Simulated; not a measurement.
# Fe2As2Mn2, PBE +U: a self-consistent calculation at fixed positions

Program: an electronic-structure code (development build), plane waves with its own PAW datasets. The cell is strained, with displaced atoms. It was generated, and needn't be a real material.

## Input

Lengths are in Å, energies in eV and positions fractional. Keys for the starting density, mixing and convergence are left out.

```yaml
crystal:
  lattice:
    - [3.812586, -0.014882, 0.065063]
    - [-0.014882, 3.727507, 0.008792]
    - [0.104206, 0.014082, 5.999206]
  atoms:
    - { symbol: Fe, position: [0.062149, 0.011228, 0.019106] }
    - { symbol: Fe, position: [0.515964, 0.541794, 0.986546] }
    - { symbol: As, position: [0.998591, 0.481614, 0.714658] }
    - { symbol: As, position: [0.477704, 0.004829, 0.234584] }
    - { symbol: Mn, position: [0.043233, 0.519147, 0.334934] }
    - { symbol: Mn, position: [0.49153, 0.002305, 0.692256] }
kpoints:
  mp_grid: { grid: [5, 5, 3], shift: [0.5, 0.0, 0.5] }
magnetization:
  spin_polarized: false
scf:
  occupations: { method: fermi_dirac }
  lower_state_search: "off"
hamiltonian:
  pseudopotentials: { kind: paw }
  xc: pbe
  hubbard:
    projectors: all-electron-ortho-atomic
    sites: [{ species: As, l: p, u_eff: 6.73 }]
basis:
  ecutwfc: 420
```

## Result

- Free energy: -26459.8607 eV per cell, -4409.9768 eV per atom (its zero depends on the PAW datasets)
- Energy extrapolated to zero smearing: -26459.6692 eV per cell
- Valence electrons: 92
- k-points at the start of the run: 38
- Spin: not polarised

Electrons near each atom are the smooth valence density's integral over a sphere (radii in Å: Fe 1.40, As 1.40, Mn 1.40). The spheres may overlap, only waves up to 11 Å⁻¹ are summed, and the values aren't ionic charges.

| Atom | Electrons |
|---|---|
| Fe 1 | 16.23 |
| Fe 2 | 16.08 |
| As 3 | 14.50 |
| As 4 | 14.77 |
| Mn 5 | 14.47 |
| Mn 6 | 14.38 |

Eigenvalues of the Hubbard occupation matrices (for one spin):

- As 3 4p: 0.65 0.66 0.70
- As 4 4p: 0.66 0.66 0.69

Long-wave Fourier components of the smooth valence density, as its integral over the cell times exp(-iG·r), in electrons:

| h k l | d, Å | Re | Im |
|---|---|---|---|
| 0 0 1 | 5.997 | 15.7 | 0.21 |
| 1 0 0 | 3.811 | -1.20 | -8.98 |
| 0 1 0 | 3.727 | 0.56 | 2.00 |
| 1 0 1 | 3.268 | -9.98 | -2.60 |
| 0 1 1 | 3.173 | 7.04 | -1.79 |
| 1 0 -1 | 3.167 | -1.51 | -1.04 |
| 0 1 -1 | 3.159 | 3.51 | 5.55 |
| 0 0 2 | 2.998 | -9.33 | -4.87 |
| 1 -1 0 | 2.675 | -16.9 | -1.44 |
| 1 1 0 | 2.654 | -17.3 | -7.42 |
| 1 -1 1 | 2.462 | 27.0 | -3.32 |
| 1 1 1 | 2.452 | 29.8 | -10.9 |
| 1 -1 -1 | 2.425 | 28.8 | -1.40 |
| 1 1 -1 | 2.403 | 23.1 | -8.02 |

This state isn't known to be the ground state.
